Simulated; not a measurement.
# Ag3Ti, a composed functional: a self-consistent calculation at fixed positions

Program: an electronic-structure code (development build), plane waves with its own PAW datasets. The cell is a known structure type with other elements put in, then strained and with its atoms displaced. It was generated, and needn't be a real material.

## Input

Lengths are in Å, energies in eV and positions fractional. Keys for the starting density, mixing and convergence are left out.

```yaml
crystal:
  lattice:
    - [3.931428, 0.008484, -0.002178]
    - [0.008484, 3.941639, 0.000938]
    - [-0.002131, 0.000918, 3.846459]
  atoms:
    - { symbol: Ag, position: [0.993748, 0.958382, 0.969423] }
    - { symbol: Ag, position: [0.985047, 0.480409, 0.503987] }
    - { symbol: Ag, position: [0.512255, 0.921055, 0.499633] }
    - { symbol: Ti, position: [0.463163, 0.459351, 0.984533] }
kpoints:
  mp_grid: { grid: [3, 3, 3], shift: [0, 0, 0] }
magnetization:
  spin_polarized: false
scf:
  occupations: { method: fermi_dirac }
hamiltonian:
  pseudopotentials: { kind: paw }
  xc:
    exchange: pbe
    correlation: pbe
    exx: { coeff: 0.206, omega: 0.121 }
basis:
  ecutwfc: 420
```

## Result

The hybrid ran on the mesh above. Its free energy and density were then corrected to a 5×5×5 mesh, by adding the change that a PBE run showed between the two meshes.

- Free energy: -25276.3823 eV per cell, -6319.0956 eV per atom (its zero depends on the PAW datasets)
- Valence electrons: 69
- k-points at the start of the run: 14
- Spin: not polarised

Electrons near each atom are the smooth valence density's integral over a sphere (radii in Å: Ag 1.40, Ti 1.40). The spheres may overlap, only waves up to 11 Å⁻¹ are summed, and the values aren't ionic charges.

| Atom | Electrons |
|---|---|
| Ag 1 | 18.47 |
| Ag 2 | 18.50 |
| Ag 3 | 18.49 |
| Ti 4 | 10.89 |

Long-wave Fourier components of the smooth valence density, as its integral over the cell times exp(-iG·r), in electrons:

| h k l | d, Å | Re | Im |
|---|---|---|---|
| 0 1 0 | 3.942 | 4.24 | 6.90 |
| 1 0 0 | 3.931 | 6.33 | 1.12 |
| 0 0 1 | 3.846 | -6.40 | 3.98 |
| 1 1 0 | 2.789 | -5.17 | -0.77 |
| 1 -1 0 | 2.777 | -3.56 | 4.04 |
| 0 1 1 | 2.753 | 5.76 | -1.63 |
| 0 1 -1 | 2.752 | 6.47 | -4.07 |
| 1 0 -1 | 2.751 | 5.10 | -5.02 |
| 1 0 1 | 2.748 | 5.17 | -1.15 |
| 1 1 -1 | 2.259 | 33.0 | 9.40 |
| 1 1 1 | 2.258 | 31.4 | 13.4 |
| 1 -1 -1 | 2.253 | 32.0 | -9.84 |
| 1 -1 1 | 2.251 | 32.8 | -5.64 |
| 0 2 0 | 1.971 | 23.6 | 15.2 |

This state isn't known to be the ground state.
